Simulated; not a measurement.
# As4KClO6, r2SCAN: a self-consistent calculation at fixed positions

Program: an electronic-structure code (development build), plane waves with its own PAW datasets. The cell matches entry 4518918 of the Crystallography Open Database, at 1.007 times its volume per atom.

## Input

Lengths are in Å, energies in eV and positions fractional. Keys for the starting density, mixing and convergence are left out.

```yaml
crystal:
  lattice:
    - [5.2383598, 0.0, 0.0]
    - [-2.6191799, 4.53655693, 0.0]
    - [0.0, 0.0, 8.86967442]
  atoms:
    - { symbol: As, position: [0.33333, 0.66667, 0.29528] }
    - { symbol: As, position: [0.66667, 0.33333, 0.29528] }
    - { symbol: As, position: [0.33333, 0.66667, 0.70472] }
    - { symbol: As, position: [0.66667, 0.33333, 0.70472] }
    - { symbol: K, position: [0.0, 0.0, 0.0] }
    - { symbol: Cl, position: [0.0, 0.0, 0.5] }
    - { symbol: O, position: [0.5, 0.5, 0.1861] }
    - { symbol: O, position: [0.0, 0.5, 0.1861] }
    - { symbol: O, position: [0.5, 0.0, 0.1861] }
    - { symbol: O, position: [0.5, 0.5, 0.8139] }
    - { symbol: O, position: [0.5, 0.0, 0.8139] }
    - { symbol: O, position: [0.0, 0.5, 0.8139] }
kpoints:
  mp_grid: { grid: [4, 4, 2], shift: [0.0, 0.0, 0.0] }
magnetization:
  spin_polarized: false
scf:
  occupations: { method: fermi_dirac }
  lower_state_search: "off"
hamiltonian:
  pseudopotentials: { kind: paw }
  xc: r2scan
basis:
  ecutwfc: 500
```

## Result

- Free energy: -25497.4541 eV per cell, -2124.7878 eV per atom (its zero depends on the PAW datasets)
- Energy extrapolated to zero smearing: -25497.4541 eV per cell
- Valence electrons: 112
- k-points at the start of the run: 8
- Spin: not polarised

Electrons near each atom are the smooth valence density's integral over a sphere (radii in Å: As 1.40, K 1.40, Cl 1.28, O 0.95). The spheres may overlap, only waves up to 11 Å⁻¹ are summed, and the values aren't ionic charges.

| Atom | Electrons |
|---|---|
| As 1 | 15.10 |
| As 2 | 15.10 |
| As 3 | 15.10 |
| As 4 | 15.10 |
| K 5 | 7.79 |
| Cl 6 | 6.17 |
| O 7 | 5.82 |
| O 8 | 5.82 |
| O 9 | 5.82 |
| O 10 | 5.82 |
| O 11 | 5.82 |
| O 12 | 5.82 |

Long-wave Fourier components of the smooth valence density, as its integral over the cell times exp(-iG·r), in electrons:

| h k l | d, Å | Re | Im |
|---|---|---|---|
| 0 0 1 | 8.870 | -0.50 | 0.00 |
| 0 1 0 | 4.537 | -22.9 | 0.00 |
| 1 0 0 | 4.537 | -22.9 | 0.00 |
| 1 -1 0 | 4.537 | -22.9 | 0.00 |
| 0 0 2 | 4.435 | -50.0 | 0.00 |
| 0 1 1 | 4.039 | 3.95 | 0.00 |
| 0 1 -1 | 4.039 | 3.95 | 0.00 |
| 1 0 1 | 4.039 | 3.95 | 0.00 |
| 1 0 -1 | 4.039 | 3.95 | 0.00 |
| 1 -1 1 | 4.039 | 3.95 | 0.00 |
| 1 -1 -1 | 4.039 | 3.95 | 0.00 |
| 0 1 2 | 3.171 | 32.5 | 0.00 |
| 0 1 -2 | 3.171 | 32.5 | 0.00 |
| 1 0 2 | 3.171 | 32.5 | 0.00 |

This state isn't known to be the ground state.
